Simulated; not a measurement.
# O4PrClWBi, PBE: a self-consistent calculation at fixed positions

Program: an electronic-structure code (development build), plane waves with its own PAW datasets. The cell is a crystal's, with a point defect. It was generated, and needn't be a real material.

## Input

Lengths are in Å, energies in eV and positions fractional. Keys for the starting density, mixing and convergence are left out.

```yaml
crystal:
  lattice:
    - [3.728099, -0.01833, 0.008401]
    - [-0.01833, 3.749955, -0.038901]
    - [0.0193, -0.089369, 8.592674]
  atoms:
    - { symbol: O, position: [0.472628, 0.006396, 0.845362] }
    - { symbol: O, position: [0.011541, 0.479499, 0.840299] }
    - { symbol: O, position: [0.504018, 0.990909, 0.156078] }
    - { symbol: O, position: [0.013169, 0.505336, 0.158643] }
    - { symbol: Pr, position: [0.012525, 0.994538, 0.001066] }
    - { symbol: Cl, position: [0.989553, 0.988319, 0.497199] }
    - { symbol: W, position: [0.48989, 0.494818, 0.704798] }
    - { symbol: Bi, position: [0.491848, 0.498971, 0.285293] }
kpoints:
  mp_grid: { grid: [5, 5, 2], shift: [0.0, 0.0, 0.0] }
magnetization:
  spin_polarized: false
scf:
  occupations: { method: fermi_dirac }
  lower_state_search: "off"
hamiltonian:
  pseudopotentials: { kind: paw }
  xc: pbe
basis:
  ecutwfc: 420
```

## Result

- Free energy: -33065.8922 eV per cell, -4133.2365 eV per atom (its zero depends on the PAW datasets)
- Energy extrapolated to zero smearing: -33065.6615 eV per cell
- Valence electrons: 73
- k-points at the start of the run: 26
- Spin: not polarised

Electrons near each atom are the smooth valence density's integral over a sphere (radii in Å: O 0.95, Pr 1.40, Cl 1.28, W 1.40, Bi 1.40). The spheres may overlap, only waves up to 11 Å⁻¹ are summed, and the values aren't ionic charges.

| Atom | Electrons |
|---|---|
| O 1 | 5.69 |
| O 2 | 5.68 |
| O 3 | 5.79 |
| O 4 | 5.80 |
| Pr 5 | 10.75 |
| Cl 6 | 6.17 |
| W 7 | 12.07 |
| Bi 8 | 12.92 |

Long-wave Fourier components of the smooth valence density, as its integral over the cell times exp(-iG·r), in electrons:

| h k l | d, Å | Re | Im |
|---|---|---|---|
| 0 0 1 | 8.591 | 11.3 | -1.23 |
| 0 0 2 | 4.296 | -12.7 | -0.64 |
| 0 1 0 | 3.749 | -6.61 | -0.15 |
| 1 0 0 | 3.728 | -6.57 | -2.84 |
| 0 1 -1 | 3.463 | 5.97 | -0.76 |
| 1 0 1 | 3.425 | 7.57 | -0.65 |
| 1 0 -1 | 3.414 | 5.92 | -2.03 |
| 0 1 1 | 3.410 | 8.38 | 0.41 |
| 0 0 3 | 2.864 | -5.59 | 0.95 |
| 0 1 -2 | 2.854 | 20.4 | 0.29 |
| 1 0 2 | 2.822 | 20.8 | 1.38 |
| 1 0 -2 | 2.809 | 19.5 | 0.58 |
| 0 1 2 | 2.796 | 21.6 | 1.24 |
| 1 -1 0 | 2.656 | 4.47 | 0.46 |

This state isn't known to be the ground state.
